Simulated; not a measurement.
# Cl4Ru, r2SCAN: a self-consistent calculation at fixed positions

Program: an electronic-structure code (development build), plane waves with its own PAW datasets. The cell is a known structure type with other elements put in, then strained and with its atoms displaced. It was generated, and needn't be a real material.

## Input

Lengths are in Å, energies in eV and positions fractional. Keys for the starting density, mixing and convergence are left out.

```yaml
crystal:
  lattice:
    - [4.130979, 4.26119, -0.003733]
    - [4.002046, -4.138405, 0.059193]
    - [-0.024901, 0.026906, -3.611246]
  atoms:
    - { symbol: Cl, position: [0.18126, 0.801059, 0.513113] }
    - { symbol: Cl, position: [0.812961, 0.211693, 0.509461] }
    - { symbol: Ru, position: [0.003654, 0.002732, 0.013239] }
    - { symbol: Cl, position: [0.267844, 0.31155, 0.000652] }
    - { symbol: Cl, position: [0.72467, 0.722009, 0.042739] }
kpoints:
  mp_grid: { grid: [3, 3, 5], shift: [0.5, 0.0, 0.5] }
magnetization:
  spin_polarized: false
scf:
  occupations: { method: fermi_dirac, width: 0.0673 }
  lower_state_search: "off"
hamiltonian:
  pseudopotentials: { kind: paw }
  xc: r2scan
basis:
  ecutwfc: 500
```

## Result

- Free energy: -10227.6907 eV per cell, -2045.5381 eV per atom (its zero depends on the PAW datasets)
- Energy extrapolated to zero smearing: -10227.6319 eV per cell
- Valence electrons: 44
- k-points at the start of the run: 23
- Spin: not polarised

Electrons near each atom are the smooth valence density's integral over a sphere (radii in Å: Cl 1.28, Ru 1.40). The spheres may overlap, only waves up to 11 Å⁻¹ are summed, and the values aren't ionic charges.

| Atom | Electrons |
|---|---|
| Cl 1 | 6.20 |
| Cl 2 | 6.17 |
| Ru 3 | 14.99 |
| Cl 4 | 6.13 |
| Cl 5 | 6.16 |

Long-wave Fourier components of the smooth valence density, as the integral over the cell of the density times exp(-iG·r), in electrons:

| h k l | d, Å | Re | Im |
|---|---|---|---|
| 1 0 0 | 5.932 | 16.8 | -0.25 |
| 0 1 0 | 5.753 | 13.6 | -0.06 |
| 1 -1 0 | 4.198 | 14.0 | 0.74 |
| 1 1 0 | 4.065 | 12.2 | 0.05 |
| 0 0 1 | 3.611 | 10.7 | -1.45 |
| 0 1 -1 | 3.087 | 4.96 | 0.51 |
| 1 0 1 | 3.085 | 6.87 | -0.90 |
| 1 0 -1 | 3.083 | 4.92 | 0.02 |
| 0 1 1 | 3.030 | 6.53 | -0.48 |
| 2 0 0 | 2.966 | -1.63 | -0.89 |
| 0 2 0 | 2.877 | -1.64 | 1.29 |
| 1 -1 1 | 2.758 | 19.2 | -0.90 |
| 1 1 -1 | 2.719 | -2.30 | -0.17 |
| 1 -1 -1 | 2.717 | 18.7 | 2.77 |

This state isn't known to be the ground state.
